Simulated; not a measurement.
# F6CdPd, PBE with spin-orbit coupling: a self-consistent calculation at fixed positions

Program: an electronic-structure code (development build), plane waves with its own PAW datasets. The cell is strained, with displaced atoms. It was generated, and needn't be a real material.

## Input

Lengths are in Å, energies in eV and positions fractional. Keys for the starting density, mixing and convergence are left out.

```yaml
crystal:
  lattice:
    - [5.066613, 0.04225, 0.040706]
    - [-2.496717, 4.370303, -0.013709]
    - [-2.482674, 1.449928, 4.849871]
  atoms:
    - { symbol: F, position: [0.275987, 0.112124, 0.736649] }
    - { symbol: F, position: [0.915909, 0.436882, 0.735924] }
    - { symbol: F, position: [0.561677, 0.766383, 0.737472] }
    - { symbol: F, position: [0.74777, 0.945626, 0.239928] }
    - { symbol: F, position: [0.06435, 0.573468, 0.217453] }
    - { symbol: F, position: [0.428202, 0.249002, 0.271229] }
    - { symbol: Cd, position: [0.495154, 0.509208, 0.485582] }
    - { symbol: Pd, position: [0.010417, 0.980973, 0.013582], spin: 1, spin_axis: [-0.44035, 0.25717, 0.86021] }
kpoints:
  mp_grid: { grid: [4, 4, 4], shift: [0.5, 0.0, 0.0] }
magnetization:
  noncollinear: true
  spin_orbit: true
scf:
  occupations: { method: gaussian, width: 0.0103 }
hamiltonian:
  pseudopotentials: { kind: paw_fr }
  xc: pbe
basis:
  ecutwfc: 420
```

## Result

- Free energy: -20076.1648 eV per cell, -2509.5206 eV per atom (its zero depends on the PAW datasets)
- Energy extrapolated to zero smearing: -20076.1648 eV per cell
- Valence electrons: 80
- k-points at the start of the run: 64
- Spin: spinor wavefunctions, with every site's spin moment under 0.01 μB

Electrons near each atom are the smooth valence density's integral over a sphere (radii in Å: F 0.96, Cd 1.40, Pd 1.40). The spheres may overlap, only waves up to 11 Å⁻¹ are summed, and the values aren't ionic charges.

| Atom | Electrons |
|---|---|
| F 1 | 6.65 |
| F 2 | 6.61 |
| F 3 | 6.59 |
| F 4 | 6.61 |
| F 5 | 6.66 |
| F 6 | 6.65 |
| Cd 7 | 19.12 |
| Pd 8 | 16.89 |

Long-wave Fourier components of the smooth valence density, as its integral over the cell times exp(-iG·r), in electrons:

| h k l | d, Å | Re | Im |
|---|---|---|---|
| 0 0 1 | 4.867 | -2.75 | -2.54 |
| 1 0 0 | 4.248 | -3.44 | -0.96 |
| 0 1 0 | 4.202 | -2.16 | 0.94 |
| 1 -1 -1 | 4.161 | -3.60 | -0.43 |
| 0 1 1 | 3.768 | 26.4 | 1.69 |
| 1 -1 0 | 3.762 | 25.2 | -1.33 |
| 1 0 -1 | 3.756 | 28.3 | 0.94 |
| 1 0 1 | 2.836 | 26.7 | -0.96 |
| 0 1 -1 | 2.803 | 23.5 | 2.31 |
| 1 -1 -2 | 2.781 | 23.6 | -3.93 |
| 1 1 0 | 2.553 | 5.79 | 1.54 |
| 2 -1 -1 | 2.533 | 7.11 | -2.05 |
| 1 -2 -1 | 2.517 | 8.75 | -3.17 |
| 1 -1 1 | 2.440 | -3.13 | -3.62 |

This state isn't known to be the ground state.
